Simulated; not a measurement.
# Ni4Sb4S4, a composed functional: a self-consistent calculation at fixed positions

Program: an electronic-structure code (development build), plane waves with its own PAW datasets. The cell is strained, with displaced atoms. It was generated, and needn't be a real material.

## Input

Lengths are in Å, energies in eV and positions fractional. Keys for the starting density, mixing and convergence are left out.

```yaml
crystal:
  lattice:
    - [5.868401, -0.02318, -0.137646]
    - [-0.02318, 5.637867, -0.009329]
    - [-0.137646, -0.009329, 5.941773]
  atoms:
    - { symbol: Ni, position: [0.963756, 0.979512, 0.9432] }
    - { symbol: Ni, position: [0.509087, 0.991545, 0.504683] }
    - { symbol: Ni, position: [0.475504, 0.528139, 0.984562] }
    - { symbol: Ni, position: [0.000184, 0.493233, 0.525267] }
    - { symbol: Sb, position: [0.630177, 0.59421, 0.648555] }
    - { symbol: Sb, position: [0.875345, 0.379513, 0.141501] }
    - { symbol: Sb, position: [0.155891, 0.877162, 0.38706] }
    - { symbol: Sb, position: [0.321551, 0.121818, 0.865821] }
    - { symbol: S, position: [0.401912, 0.358206, 0.391701] }
    - { symbol: S, position: [0.086906, 0.625444, 0.894006] }
    - { symbol: S, position: [0.87492, 0.089077, 0.560789] }
    - { symbol: S, position: [0.642576, 0.90409, 0.098163] }
kpoints:
  mp_grid: { grid: [3, 3, 3], shift: [0.5, 0.5, 0.0] }
magnetization:
  spin_polarized: false
scf:
  occupations: { method: fermi_dirac }
  lower_state_search: "off"
hamiltonian:
  pseudopotentials: { kind: paw }
  xc: { exchange: rpw86, correlation: pbe }
basis:
  ecutwfc: 420
```

## Result

- Free energy: -53271.9228 eV per cell, -4439.3269 eV per atom (its zero depends on the PAW datasets)
- Energy extrapolated to zero smearing: -53271.8389 eV per cell
- Valence electrons: 156
- k-points at the start of the run: 14
- Spin: not polarised

Electrons near each atom are the smooth valence density's integral over a sphere (radii in Å: Ni 1.38, Sb 1.40, S 1.32). The spheres may overlap, only waves up to 11 Å⁻¹ are summed, and the values aren't ionic charges.

| Atom | Electrons |
|---|---|
| Ni 1 | 18.30 |
| Ni 2 | 18.27 |
| Ni 3 | 17.99 |
| Ni 4 | 18.02 |
| Sb 5 | 13.43 |
| Sb 6 | 13.25 |
| Sb 7 | 13.39 |
| Sb 8 | 13.25 |
| S 9 | 5.50 |
| S 10 | 5.65 |
| S 11 | 5.64 |
| S 12 | 5.48 |

Long-wave Fourier components of the smooth valence density, as its integral over the cell times exp(-iG·r), in electrons:

| h k l | d, Å | Re | Im |
|---|---|---|---|
| 0 0 1 | 5.937 | -2.15 | 11.0 |
| 1 0 0 | 5.864 | 2.20 | 0.29 |
| 0 1 0 | 5.638 | 0.20 | 3.51 |
| 1 0 -1 | 4.273 | 0.59 | 8.19 |
| 0 1 -1 | 4.095 | 0.59 | -7.52 |
| 0 1 1 | 4.081 | -4.41 | -5.98 |
| 1 -1 0 | 4.081 | 0.92 | -9.42 |
| 1 0 1 | 4.078 | 1.72 | -6.83 |
| 1 1 0 | 4.047 | 0.30 | -13.8 |
| 1 -1 -1 | 3.411 | 39.8 | -13.0 |
| 1 1 -1 | 3.400 | 35.1 | 9.59 |
| 1 -1 1 | 3.317 | 43.0 | 24.3 |
| 1 1 1 | 3.292 | 35.2 | -1.85 |
| 0 0 2 | 2.968 | 49.9 | 7.82 |

This state isn't known to be the ground state.
